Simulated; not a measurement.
# Mn2Al2Pb2, r2SCAN: a self-consistent calculation at fixed positions

Program: an electronic-structure code (development build), plane waves with its own PAW datasets. The cell is a known structure type with other elements put in, then strained and with its atoms displaced. It was generated, and needn't be a real material.

## Input

Lengths are in Å, energies in eV and positions fractional. Keys for the starting density, mixing and convergence are left out.

```yaml
crystal:
  lattice:
    - [4.268317, -0.009484, 0.023675]
    - [-0.009484, 4.360259, -0.036862]
    - [0.035887, -0.055876, 6.57038]
  atoms:
    - { symbol: Mn, position: [0.026601, 0.06101, 0.96559] }
    - { symbol: Mn, position: [0.473152, 0.506687, 0.016919] }
    - { symbol: Al, position: [0.496066, 0.982844, 0.743016] }
    - { symbol: Al, position: [0.016545, 0.484632, 0.273201] }
    - { symbol: Pb, position: [0.531009, 0.034847, 0.283206] }
    - { symbol: Pb, position: [0.9696, 0.526972, 0.708442] }
kpoints:
  mp_grid: { grid: [4, 4, 3], shift: [0.5, 0.0, 0.0] }
magnetization:
  spin_polarized: false
scf:
  occupations: { method: fermi_dirac }
  lower_state_search: "off"
hamiltonian:
  pseudopotentials: { kind: paw }
  xc: r2scan
basis:
  ecutwfc: 500
```

## Result

- Free energy: -32726.6629 eV per cell, -5454.4438 eV per atom (its zero depends on the PAW datasets)
- Energy extrapolated to zero smearing: -32726.5291 eV per cell
- Valence electrons: 64
- k-points at the start of the run: 24
- Spin: not polarised

Electrons near each atom are the smooth valence density's integral over a sphere (radii in Å: Mn 1.40, Al 1.40, Pb 1.40). The spheres may overlap, only waves up to 11 Å⁻¹ are summed, and the values aren't ionic charges.

| Atom | Electrons |
|---|---|
| Mn 1 | 14.42 |
| Mn 2 | 14.37 |
| Al 3 | 2.02 |
| Al 4 | 1.97 |
| Pb 5 | 12.15 |
| Pb 6 | 12.17 |

Long-wave Fourier components of the smooth valence density, as its integral over the cell times exp(-iG·r), in electrons:

| h k l | d, Å | Re | Im |
|---|---|---|---|
| 0 0 1 | 6.569 | 21.2 | 1.38 |
| 0 1 0 | 4.360 | -0.98 | -4.64 |
| 1 0 0 | 4.268 | 0.00 | -0.52 |
| 0 1 -1 | 3.661 | 2.11 | 7.89 |
| 0 1 1 | 3.605 | -2.98 | -15.3 |
| 1 0 1 | 3.597 | -0.55 | 14.2 |
| 1 0 -1 | 3.561 | -0.93 | -23.3 |
| 0 0 2 | 3.285 | 4.83 | 1.68 |
| 1 -1 0 | 3.056 | 4.75 | 1.76 |
| 1 1 0 | 3.043 | 3.74 | -1.36 |
| 1 -1 1 | 2.792 | 24.3 | 6.40 |
| 1 1 -1 | 2.766 | 16.9 | -4.62 |
| 1 1 1 | 2.757 | 25.1 | -4.07 |
| 1 -1 -1 | 2.751 | 20.0 | 3.22 |

This state isn't known to be the ground state.
